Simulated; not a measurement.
# Ba2Si2Zn2, r2SCAN: a self-consistent calculation at fixed positions

Program: an electronic-structure code (development build), plane waves with its own PAW datasets. The cell is disordered. It was generated, and needn't be a real material.

## Input

Lengths are in Å, energies in eV and positions fractional. Keys for the starting density, mixing and convergence are left out.

```yaml
crystal:
  lattice:
    - [5.905127, 0.163745, 1.174114]
    - [-0.552632, 4.625502, 0.191487]
    - [-0.61773, 0.436839, 6.658774]
  atoms:
    - { symbol: Ba, position: [0.593504, 0.006726, 0.39548] }
    - { symbol: Ba, position: [0.441965, 0.598772, 0.942746] }
    - { symbol: Si, position: [0.885974, 0.251153, 0.959349] }
    - { symbol: Si, position: [0.970367, 0.787909, 0.801407] }
    - { symbol: Zn, position: [0.970238, 0.57049, 0.249686] }
    - { symbol: Zn, position: [0.152824, 0.371211, 0.587314] }
kpoints:
  mp_grid: { grid: [3, 4, 3], shift: [0.0, 0.5, 0.5] }
magnetization:
  spin_polarized: false
scf:
  occupations: { method: methfessel_paxton, width: 0.1791 }
  lower_state_search: "off"
hamiltonian:
  pseudopotentials: { kind: paw }
  xc: r2scan
basis:
  ecutwfc: 500
```

## Result

- Free energy: -19857.8837 eV per cell, -3309.6473 eV per atom (its zero depends on the PAW datasets)
- Energy extrapolated to zero smearing: -19857.8874 eV per cell
- Valence electrons: 52
- k-points at the start of the run: 18
- Spin: not polarised

Electrons near each atom are the smooth valence density's integral over a sphere (radii in Å: Ba 1.40, Si 1.40, Zn 1.40). The spheres may overlap, only waves up to 11 Å⁻¹ are summed, and the values aren't ionic charges.

| Atom | Electrons |
|---|---|
| Ba 1 | 7.35 |
| Ba 2 | 7.40 |
| Si 3 | 3.16 |
| Si 4 | 3.09 |
| Zn 5 | 11.08 |
| Zn 6 | 11.05 |

Long-wave Fourier components of the smooth valence density, as the integral over the cell of the density times exp(-iG·r), in electrons:

| h k l | d, Å | Re | Im |
|---|---|---|---|
| 0 0 1 | 6.611 | -4.26 | -3.41 |
| 1 0 0 | 5.963 | 9.32 | -2.89 |
| 1 0 1 | 4.707 | 4.58 | 1.04 |
| 0 1 0 | 4.610 | -14.6 | 0.14 |
| 1 0 -1 | 4.193 | -11.6 | 7.76 |
| 0 1 1 | 4.027 | 3.00 | 8.67 |
| 1 -1 0 | 3.826 | -7.62 | 9.97 |
| 0 1 -1 | 3.576 | -6.57 | 5.79 |
| 1 1 0 | 3.491 | -15.9 | 5.61 |
| 1 -1 -1 | 3.356 | 11.3 | -16.7 |
| 1 1 1 | 3.318 | 16.9 | 3.07 |
| 0 0 2 | 3.306 | -0.57 | 0.16 |
| 1 -1 1 | 3.269 | -6.26 | 5.88 |
| 1 0 2 | 3.044 | -17.2 | -13.1 |

This state isn't known to be the ground state.
